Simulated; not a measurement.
# La3Yb3Au3, r2SCAN: a self-consistent calculation at fixed positions

Program: an electronic-structure code (development build), plane waves with its own PAW datasets. The cell is a known structure type with other elements put in, at an estimated volume. It was generated, and needn't be a real material.

## Input

Lengths are in Å, energies in eV and positions fractional. Keys for the starting density, mixing and convergence are left out.

```yaml
crystal:
  lattice:
    - [8.05108, 0.0, 0.0]
    - [-4.02554, 6.972441, 0.0]
    - [0.0, 0.0, 4.39301]
  atoms:
    - { symbol: La, position: [0.58449, 0.0, 0.0] }
    - { symbol: La, position: [0.41551, 0.41551, 0.0] }
    - { symbol: La, position: [0.0, 0.58449, 0.0] }
    - { symbol: Yb, position: [0.239, 0.0, 0.5] }
    - { symbol: Yb, position: [0.761, 0.761, 0.5] }
    - { symbol: Yb, position: [0.0, 0.239, 0.5] }
    - { symbol: Au, position: [0.3333, 0.6667, 0.5] }
    - { symbol: Au, position: [0.6667, 0.3333, 0.5] }
    - { symbol: Au, position: [0.0, 0.0, 0.0] }
kpoints:
  mp_grid: { grid: [3, 3, 4], shift: [0.0, 0.0, 0.5] }
magnetization:
  spin_polarized: false
scf:
  occupations: { method: fermi_dirac }
  lower_state_search: standard
hamiltonian:
  pseudopotentials: { kind: paw }
  xc: r2scan
basis:
  ecutwfc: 500
```

## Result

- Free energy: -99707.6429 eV per cell, -11078.6270 eV per atom (its zero depends on the PAW datasets)
- Energy extrapolated to zero smearing: -99707.4086 eV per cell
- Valence electrons: 162
- k-points at the start of the run: 8
- Spin: not polarised

Electrons near each atom are the smooth valence density's integral over a sphere (radii in Å: La 1.40, Yb 1.40, Au 1.40). The spheres may overlap, only waves up to 11 Å⁻¹ are summed, and the values aren't ionic charges.

| Atom | Electrons |
|---|---|
| La 1 | 8.19 |
| La 2 | 8.19 |
| La 3 | 8.19 |
| Yb 4 | 22.13 |
| Yb 5 | 22.13 |
| Yb 6 | 22.13 |
| Au 7 | 17.92 |
| Au 8 | 17.92 |
| Au 9 | 18.04 |

Long-wave Fourier components of the smooth valence density, as its integral over the cell times exp(-iG·r), in electrons:

| h k l | d, Å | Re | Im |
|---|---|---|---|
| 1 0 0 | 6.972 | 18.6 | 0.00 |
| 0 1 0 | 6.972 | 18.6 | 0.00 |
| 1 -1 0 | 6.972 | 18.6 | 0.00 |
| 0 0 1 | 4.393 | -54.4 | 0.00 |
| 1 1 0 | 4.026 | 19.8 | -24.0 |
| 1 -2 0 | 4.026 | 19.8 | -24.0 |
| 2 -1 0 | 4.026 | 19.8 | 24.0 |
| 0 1 1 | 3.717 | 2.83 | 0.00 |
| 0 1 -1 | 3.717 | 2.83 | 0.00 |
| 1 0 1 | 3.717 | 2.83 | 0.00 |
| 1 0 -1 | 3.717 | 2.83 | 0.00 |
| 1 -1 1 | 3.717 | 2.84 | 0.00 |
| 1 -1 -1 | 3.717 | 2.84 | 0.00 |
| 2 0 0 | 3.486 | -7.65 | 0.00 |

This state isn't known to be the ground state.
